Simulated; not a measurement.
# Y2O12Mo2Ba4, PBE: a self-consistent calculation at fixed positions

Program: an electronic-structure code (development build), plane waves with its own PAW datasets. The cell is a known structure type with other elements put in, then strained and with its atoms displaced. It was generated, and needn't be a real material.

## Input

Lengths are in Å, energies in eV and positions fractional. Keys for the starting density, mixing and convergence are left out.

```yaml
crystal:
  lattice:
    - [-3.078575, 3.013129, 4.36188]
    - [6.108472, -0.021257, -0.019322]
    - [3.036062, 9.030942, -4.385885]
  atoms:
    - { symbol: "Y", position: [0.26072, 0.513322, 0.250044] }
    - { symbol: "Y", position: [0.755797, 0.502082, 0.762021] }
    - { symbol: O, position: [0.369207, 0.300349, 0.873889] }
    - { symbol: O, position: [0.857662, 0.20607, 0.386072] }
    - { symbol: O, position: [0.161064, 0.795974, 0.618937] }
    - { symbol: O, position: [0.63451, 0.777149, 0.119892] }
    - { symbol: Mo, position: [0.016653, 0.99904, 0.980162], spin: 2.0 }
    - { symbol: Mo, position: [0.45635, 0.973258, 0.500897], spin: 2.0 }
    - { symbol: Ba, position: [0.128711, 0.281569, 0.616837] }
    - { symbol: Ba, position: [0.610555, 0.254783, 0.131143] }
    - { symbol: Ba, position: [0.33708, 0.730934, 0.868959] }
    - { symbol: Ba, position: [0.842488, 0.686678, 0.382123] }
    - { symbol: O, position: [0.08469, 0.220507, 0.118894] }
    - { symbol: O, position: [0.610617, 0.202773, 0.619025] }
    - { symbol: O, position: [0.103155, 0.760027, 0.116836] }
    - { symbol: O, position: [0.604509, 0.758122, 0.610839] }
    - { symbol: O, position: [0.392714, 0.784946, 0.383159] }
    - { symbol: O, position: [0.893686, 0.774679, 0.878694] }
    - { symbol: O, position: [0.408495, 0.216607, 0.369801] }
    - { symbol: O, position: [0.890073, 0.224265, 0.883637] }
kpoints:
  mp_grid: { grid: [4, 4, 2], shift: [0.5, 0.0, 0.0] }
magnetization:
  spin_polarized: true
scf:
  occupations: { method: fermi_dirac }
hamiltonian:
  pseudopotentials: { kind: paw }
  xc: pbe
basis:
  ecutwfc: 420
```

## Result

- Free energy: -48239.7746 eV per cell, -2411.9887 eV per atom (its zero depends on the PAW datasets)
- Energy extrapolated to zero smearing: -48239.6712 eV per cell
- Valence electrons: 162
- k-points at the start of the run: 16
- Spin: collinear
- Total spin moment of the cell: about 1.6 μB

Electrons near each atom are the smooth valence density's integral over a sphere (radii in Å: Y 1.40, O 0.95, Mo 1.40, Ba 1.40). The spheres may overlap, only waves up to 11 Å⁻¹ are summed, and the values aren't ionic charges. The spin moments are the program's own, from other spheres that don't overlap.

| Atom | Electrons | Spin moment, μB |
|---|---|---|
| Y 1 | 8.98 | 0.01 |
| Y 2 | 9.03 | 0.03 |
| O 3 | 5.67 | 0.01 |
| O 4 | 5.59 | 0.00 |
| O 5 | 5.76 | 0.00 |
| O 6 | 5.59 | 0.00 |
| Mo 7 | 13.18 | 0.50 |
| Mo 8 | 13.77 | 0.17 |
| Ba 9 | 7.34 | 0.01 |
| Ba 10 | 7.34 | 0.00 |
| Ba 11 | 7.36 | 0.01 |
| Ba 12 | 7.34 | 0.00 |
| O 13 | 5.58 | 0.00 |
| O 14 | 5.64 | 0.00 |
| O 15 | 5.65 | 0.03 |
| O 16 | 5.63 | 0.00 |
| O 17 | 5.76 | 0.01 |
| O 18 | 5.78 | 0.00 |
| O 19 | 5.74 | 0.01 |
| O 20 | 5.68 | 0.01 |

Long-wave Fourier components of the smooth valence density, as the integral over the cell of the density times exp(-iG·r), in electrons:

| h k l | d, Å | Re | Im |
|---|---|---|---|
| 0 0 1 | 9.927 | -0.56 | 1.39 |
| 1 0 0 | 5.225 | -1.07 | -3.63 |
| 1 -1 0 | 5.219 | -2.43 | -0.49 |
| 0 1 1 | 5.175 | -2.68 | -1.79 |
| 1 -1 -1 | 5.017 | 15.5 | -2.12 |
| 0 1 0 | 4.987 | 10.4 | 2.50 |
| 0 0 2 | 4.964 | 10.5 | 3.54 |
| 1 0 1 | 4.945 | 17.2 | 4.52 |
| 1 0 -1 | 4.358 | 32.8 | -2.03 |
| 1 -1 1 | 4.303 | 33.9 | 2.12 |
| 0 1 2 | 4.273 | 33.4 | 0.12 |
| 1 -1 -2 | 3.983 | -2.27 | -3.15 |
| 0 1 -1 | 3.973 | -1.60 | -1.21 |
| 1 0 2 | 3.909 | 0.48 | 0.50 |

This state isn't known to be the ground state.
